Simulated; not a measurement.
# Zn3Au2Yb3Pt, a composed functional: a self-consistent calculation at fixed positions

Program: an electronic-structure code (development build), plane waves with its own PAW datasets. The cell is a crystal's, with a point defect. It was generated, and needn't be a real material.

## Input

Lengths are in Å, energies in eV and positions fractional. Keys for the starting density, mixing and convergence are left out.

```yaml
crystal:
  lattice:
    - [3.565434, 6.150696, -0.045391]
    - [-3.520339, 6.12466, -0.00213]
    - [-0.022885, -0.014514, 3.764998]
  atoms:
    - { symbol: Zn, position: [0.737638, 0.265457, 0.440848] }
    - { symbol: Zn, position: [0.272941, 0.998263, 0.528259] }
    - { symbol: Zn, position: [0.011118, 0.771181, 0.459487] }
    - { symbol: Au, position: [0.034236, 0.976699, 0.995285] }
    - { symbol: Yb, position: [0.404888, 0.602149, 0.000425] }
    - { symbol: Yb, position: [0.599779, 0.988534, 0.987354] }
    - { symbol: Yb, position: [0.984602, 0.403405, 0.972487] }
    - { symbol: Au, position: [0.681273, 0.671451, 0.498863] }
    - { symbol: Pt, position: [0.33595, 0.348286, 0.510853] }
kpoints:
  mp_grid: { grid: [3, 3, 5], shift: [0.0, 0.0, 0.0] }
magnetization:
  spin_polarized: false
scf:
  occupations: { method: fermi_dirac }
  lower_state_search: "off"
hamiltonian:
  pseudopotentials: { kind: paw }
  xc: { exchange: { b88: 0.51, pbe: 0.49 }, correlation: pbe }
basis:
  ecutwfc: 420
```

## Result

- Free energy: -90296.9605 eV per cell, -10032.9956 eV per atom (its zero depends on the PAW datasets)
- Energy extrapolated to zero smearing: -90296.7939 eV per cell
- Valence electrons: 164
- k-points at the start of the run: 23
- Spin: not polarised

Electrons near each atom are the smooth valence density's integral over a sphere (radii in Å: Zn 1.40, Au 1.40, Yb 1.40, Pt 1.40). The spheres may overlap, only waves up to 11 Å⁻¹ are summed, and the values aren't ionic charges.

| Atom | Electrons |
|---|---|
| Zn 1 | 11.39 |
| Zn 2 | 11.51 |
| Zn 3 | 11.62 |
| Au 4 | 18.23 |
| Yb 5 | 22.29 |
| Yb 6 | 22.23 |
| Yb 7 | 22.22 |
| Au 8 | 18.16 |
| Pt 9 | 17.10 |

Long-wave Fourier components of the smooth valence density, as its integral over the cell times exp(-iG·r), in electrons:

| h k l | d, Å | Re | Im |
|---|---|---|---|
| 1 0 0 | 6.156 | -4.17 | -0.06 |
| 1 1 0 | 6.137 | -1.31 | -3.89 |
| 0 1 0 | 6.117 | -2.74 | 6.53 |
| 0 0 1 | 3.765 | 14.9 | 1.67 |
| 2 1 0 | 3.554 | 10.3 | -26.7 |
| 1 -1 0 | 3.543 | 4.68 | 12.9 |
| 1 2 0 | 3.532 | 2.51 | 18.3 |
| 1 0 -1 | 3.232 | 1.25 | -0.68 |
| 1 1 -1 | 3.220 | 1.50 | 3.37 |
| 0 1 1 | 3.216 | 6.66 | 2.31 |
| 1 1 1 | 3.198 | 9.56 | -11.0 |
| 0 1 -1 | 3.197 | 4.06 | 1.32 |
| 1 0 1 | 3.191 | 9.75 | -1.35 |
| 2 0 0 | 3.078 | 17.4 | -1.45 |

This state isn't known to be the ground state.
